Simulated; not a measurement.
# NO4, r2SCAN: a self-consistent calculation at fixed positions

Program: an electronic-structure code (development build), plane waves with its own PAW datasets. The system is an isolated atom, molecule or cluster in a periodic box.

## Input

Lengths are in Å, energies in eV and positions fractional. Keys for the starting density, mixing and convergence are left out.

```yaml
crystal:
  lattice:
    - [9.900291, 0.0, 0.0]
    - [0.0, 9.900291, 0.0]
    - [0.0, 0.0, 9.900291]
  atoms:
    - { symbol: "N", position: [0.5, 0.5, 0.5] }
    - { symbol: O, position: [0.5652324, 0.5652324, 0.5652324] }
    - { symbol: O, position: [0.5652324, 0.4347676, 0.4347676] }
    - { symbol: O, position: [0.4347676, 0.5652324, 0.4347676] }
    - { symbol: O, position: [0.4347676, 0.4347676, 0.5652324] }
kpoints:
  mp_grid: { grid: [1, 1, 1], shift: [0.0, 0.0, 0.0] }
magnetization:
  spin_polarized: true
scf:
  occupations: { method: fermi_dirac }
hamiltonian:
  pseudopotentials: { kind: paw }
  xc: r2scan
basis:
  ecutwfc: 500
```

## Result

- Free energy: -2637.5578 eV per cell, -527.5116 eV per atom (its zero depends on the PAW datasets)
- Energy extrapolated to zero smearing: -2637.5578 eV per cell
- Valence electrons: 29
- k-points at the start of the run: 1
- Spin: collinear
- Total spin moment of the cell: about 3.0 μB

Electrons near each atom are the smooth valence density's integral over a sphere (radii in Å: N 1.02, O 0.95). The spheres may overlap, only waves up to 11 Å⁻¹ are summed, and the values aren't ionic charges. The spin moments are the program's own, from other spheres that don't overlap.

| Atom | Electrons | Spin moment, μB |
|---|---|---|
| N 1 | 10.05 | -0.03 |
| O 2 | 6.27 | 0.41 |
| O 3 | 6.27 | 0.41 |
| O 4 | 6.27 | 0.41 |
| O 5 | 6.27 | 0.41 |

Long-wave Fourier components of the smooth valence density, as its integral over the cell times exp(-iG·r), in electrons:

| h k l | d, Å | Re | Im |
|---|---|---|---|
| 0 0 1 | 9.900 | -26.0 | 0.00 |
| 0 1 0 | 9.900 | -26.0 | 0.00 |
| 1 0 0 | 9.900 | -26.0 | 0.00 |
| 0 1 1 | 7.001 | 23.4 | 0.00 |
| 0 1 -1 | 7.001 | 23.4 | 0.00 |
| 1 0 1 | 7.001 | 23.4 | 0.00 |
| 1 0 -1 | 7.001 | 23.4 | 0.00 |
| 1 1 0 | 7.001 | 23.4 | 0.00 |
| 1 -1 0 | 7.001 | 23.4 | 0.00 |
| 1 1 1 | 5.716 | -21.0 | -1.42 |
| 1 1 -1 | 5.716 | -21.0 | 1.42 |
| 1 -1 1 | 5.716 | -21.0 | 1.42 |
| 1 -1 -1 | 5.716 | -21.0 | -1.42 |
| 0 0 2 | 4.950 | 18.4 | 0.00 |

This state isn't known to be the ground state.
